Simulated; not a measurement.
# S2Zn2Cr2, a composed functional: a self-consistent calculation at fixed positions

Program: an electronic-structure code (development build), plane waves with its own PAW datasets. The cell is a known structure type with other elements put in, at an estimated volume. It was generated, and needn't be a real material.

## Input

Lengths are in Å, energies in eV and positions fractional. Keys for the starting density, mixing and convergence are left out.

```yaml
crystal:
  lattice:
    - [1.925452, 3.158499, 0.0]
    - [1.925452, -3.158499, 0.0]
    - [0.0, 0.0, -7.578501]
  atoms:
    - { symbol: S, position: [0.8, 0.2, 0.75] }
    - { symbol: S, position: [0.2, 0.8, 0.25] }
    - { symbol: Zn, position: [0.0, 0.0, 0.0] }
    - { symbol: Zn, position: [0.0, 0.0, 0.5] }
    - { symbol: Cr, position: [0.46, 0.54, 0.75], spin: 3.0 }
    - { symbol: Cr, position: [0.54, 0.46, 0.25], spin: -3.0 }
kpoints:
  mp_grid: { grid: [6, 6, 3], shift: [0, 0, 0] }
magnetization:
  spin_polarized: true
scf:
  occupations: { method: fermi_dirac, width: 0.0415 }
hamiltonian:
  pseudopotentials: { kind: paw }
  xc:
    exchange: pbe
    correlation: pbe
    exx: [{ coeff: 0.19, omega: 0.801 }, { coeff: 0.096 }]
basis:
  ecutwfc: 420
```

## Result

- Free energy: -15195.0584 eV per cell, -2532.5097 eV per atom (its zero depends on the PAW datasets)
- Energy extrapolated to zero smearing: -15195.0563 eV per cell
- Valence electrons: 64
- k-points at the start of the run: 26
- Spin: collinear
- Total spin moment of the cell: about 6.5 μB

Electrons near each atom are the smooth valence density's integral over a sphere (radii in Å: S 1.32, Zn 1.40, Cr 1.40). The spheres may overlap, only waves up to 11 Å⁻¹ are summed, and the values aren't ionic charges. The spin moments are the program's own, from other spheres that don't overlap.

| Atom | Electrons | Spin moment, μB |
|---|---|---|
| S 1 | 5.93 | -0.04 |
| S 2 | 5.93 | -0.04 |
| Zn 3 | 11.49 | -0.03 |
| Zn 4 | 11.49 | -0.03 |
| Cr 5 | 13.93 | 2.72 |
| Cr 6 | 13.93 | 2.72 |

Long-wave Fourier components of the smooth valence density, as its integral over the cell times exp(-iG·r), in electrons:

| h k l | d, Å | Re | Im |
|---|---|---|---|
| 0 0 2 | 3.789 | -9.71 | 0.00 |
| 0 1 0 | 3.288 | 0.06 | 0.00 |
| 1 0 0 | 3.288 | 0.06 | 0.00 |
| 1 -1 0 | 3.159 | 30.0 | 0.00 |
| 0 1 1 | 3.016 | 0.38 | 0.00 |
| 0 1 -1 | 3.016 | -0.38 | 0.00 |
| 1 0 1 | 3.016 | -0.38 | 0.00 |
| 1 0 -1 | 3.016 | 0.38 | 0.00 |
| 1 -1 1 | 2.915 | -11.9 | 0.00 |
| 1 -1 -1 | 2.915 | 11.9 | 0.00 |
| 0 1 2 | 2.483 | 29.8 | 0.00 |
| 0 1 -2 | 2.483 | 29.8 | 0.00 |
| 1 0 2 | 2.483 | 29.8 | 0.00 |
| 1 0 -2 | 2.483 | 29.8 | 0.00 |

This state isn't known to be the ground state.
